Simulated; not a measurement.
# Co4B2, r2SCAN: a self-consistent calculation at fixed positions

Program: an electronic-structure code (development build), plane waves with its own PAW datasets. The cell matches entry 1511063 of the Crystallography Open Database, at 1.040 times its volume per atom.

## Input

Lengths are in Å, energies in eV and positions fractional. Keys for the starting density, mixing and convergence are left out.

```yaml
crystal:
  lattice:
    - [-2.54129293, 2.54129293, 2.1380096]
    - [2.54129293, -2.54129293, 2.1380096]
    - [2.54129293, 2.54129293, -2.1380096]
  atoms:
    - { symbol: Co, position: [0.6663, 0.1663, 0.8326] }
    - { symbol: Co, position: [0.1663, 0.3337, 0.5] }
    - { symbol: Co, position: [0.3337, 0.8337, 0.1674] }
    - { symbol: Co, position: [0.8337, 0.6663, 0.5] }
    - { symbol: B, position: [0.25, 0.25, 0.0] }
    - { symbol: B, position: [0.75, 0.75, 0.0] }
kpoints:
  mp_grid: { grid: [6, 6, 5], shift: [0.5, 0.5, 0.5] }
magnetization:
  spin_polarized: false
scf:
  occupations: { method: fermi_dirac }
hamiltonian:
  pseudopotentials: { kind: paw }
  xc: r2scan
basis:
  ecutwfc: 500
```

## Result

- Free energy: -20839.1593 eV per cell, -3473.1932 eV per atom (its zero depends on the PAW datasets)
- Energy extrapolated to zero smearing: -20838.9824 eV per cell
- Valence electrons: 74
- k-points at the start of the run: 54
- Spin: not polarised

Electrons near each atom are the smooth valence density's integral over a sphere (radii in Å: Co 1.39, B 1.15). The spheres may overlap, only waves up to 11 Å⁻¹ are summed, and the values aren't ionic charges.

| Atom | Electrons |
|---|---|
| Co 1 | 17.25 |
| Co 2 | 17.25 |
| Co 3 | 17.25 |
| Co 4 | 17.25 |
| B 5 | 3.05 |
| B 6 | 3.05 |

Long-wave Fourier components of the smooth valence density, as its integral over the cell times exp(-iG·r), in electrons:

| h k l | d, Å | Re | Im |
|---|---|---|---|
| 0 0 1 | 3.594 | -10.4 | 0.00 |
| 1 -1 0 | 3.594 | -10.4 | 0.00 |
| 1 -1 1 | 2.541 | -20.8 | 0.00 |
| 1 -1 -1 | 2.541 | -20.8 | 0.00 |
| 1 1 -1 | 2.138 | 39.2 | 0.00 |
| 0 1 1 | 2.007 | 28.7 | 0.00 |
| 0 1 -2 | 2.007 | -28.8 | 0.00 |
| 1 0 1 | 2.007 | -28.7 | 0.00 |
| 1 0 -2 | 2.007 | 28.8 | 0.00 |
| 1 -2 0 | 2.007 | -28.8 | 0.00 |
| 1 -2 1 | 2.007 | 28.8 | 0.00 |
| 2 -1 0 | 2.007 | 28.8 | 0.00 |
| 2 -1 -1 | 2.007 | -28.8 | 0.00 |
| 0 2 -1 | 1.837 | -9.49 | 0.00 |

This state isn't known to be the ground state.
